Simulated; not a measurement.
# O6RhNa2H6, PBE: a self-consistent calculation at fixed positions

Program: an electronic-structure code (development build), plane waves with its own PAW datasets. The cell is a known structure type with other elements put in, then strained and with its atoms displaced. It was generated, and needn't be a real material.

## Input

Lengths are in Å, energies in eV and positions fractional. Keys for the starting density, mixing and convergence are left out.

```yaml
crystal:
  lattice:
    - [2.910297, 4.670731, 0.069453]
    - [-2.87237, 4.648834, 0.050711]
    - [0.015284, 0.056575, 4.846705]
  atoms:
    - { symbol: O, position: [0.282429, 0.720823, 0.26146] }
    - { symbol: O, position: [0.974741, 0.310246, 0.259013] }
    - { symbol: O, position: [0.732697, 0.976319, 0.26384] }
    - { symbol: O, position: [0.7068, 0.250826, 0.7709] }
    - { symbol: O, position: [0.012291, 0.708474, 0.756039] }
    - { symbol: O, position: [0.275069, 0.015091, 0.755414] }
    - { symbol: Rh, position: [0.013896, 0.005436, 0.001118] }
    - { symbol: Na, position: [0.325333, 0.327089, 0.007779] }
    - { symbol: Na, position: [0.682337, 0.65639, 0.005429] }
    - { symbol: H, position: [0.342661, 0.792618, 0.413792] }
    - { symbol: H, position: [0.845559, 0.342114, 0.409447] }
    - { symbol: H, position: [0.800971, 0.853799, 0.412467] }
    - { symbol: H, position: [0.634417, 0.191529, 0.606097] }
    - { symbol: H, position: [0.167227, 0.62789, 0.588626] }
    - { symbol: H, position: [0.188843, 0.144815, 0.579456] }
kpoints:
  mp_grid: { grid: [4, 4, 4], shift: [0.5, 0.5, 0.5] }
magnetization:
  spin_polarized: false
scf:
  occupations: { method: fermi_dirac }
  lower_state_search: "off"
hamiltonian:
  pseudopotentials: { kind: paw }
  xc: pbe
basis:
  ecutwfc: 420
```

## Result

- Free energy: -12875.7724 eV per cell, -858.3848 eV per atom (its zero depends on the PAW datasets)
- Energy extrapolated to zero smearing: -12875.6790 eV per cell
- Valence electrons: 77
- k-points at the start of the run: 32
- Spin: not polarised

Electrons near each atom are the smooth valence density's integral over a sphere (radii in Å: O 0.95, Rh 1.40, Na 1.40, H 0.66). The spheres may overlap, only waves up to 11 Å⁻¹ are summed, and the values aren't ionic charges.

| Atom | Electrons |
|---|---|
| O 1 | 5.82 |
| O 2 | 5.84 |
| O 3 | 5.86 |
| O 4 | 5.80 |
| O 5 | 5.72 |
| O 6 | 5.81 |
| Rh 7 | 16.85 |
| Na 8 | 8.54 |
| Na 9 | 8.51 |
| H 10 | 1.05 |
| H 11 | 1.06 |
| H 12 | 1.14 |
| H 13 | 0.93 |
| H 14 | 0.77 |
| H 15 | 0.82 |

Long-wave Fourier components of the smooth valence density, as its integral over the cell times exp(-iG·r), in electrons:

| h k l | d, Å | Re | Im |
|---|---|---|---|
| 1 0 0 | 4.930 | 14.3 | -0.68 |
| 0 1 0 | 4.896 | 12.7 | -0.52 |
| 0 0 1 | 4.846 | 25.6 | -0.78 |
| 1 1 0 | 4.659 | 11.2 | -0.38 |
| 1 0 1 | 3.488 | 6.79 | -0.88 |
| 0 1 1 | 3.457 | 5.99 | 0.22 |
| 0 1 -1 | 3.431 | 1.81 | -3.01 |
| 1 0 -1 | 3.425 | 3.10 | -0.04 |
| 1 1 1 | 3.400 | 1.63 | -1.36 |
| 1 1 -1 | 3.318 | 5.55 | -1.78 |
| 1 -1 0 | 2.891 | 10.1 | -1.27 |
| 2 1 0 | 2.745 | 9.61 | -2.58 |
| 1 2 0 | 2.727 | 11.4 | 0.11 |
| 1 -1 1 | 2.490 | 39.0 | -3.00 |

This state isn't known to be the ground state.
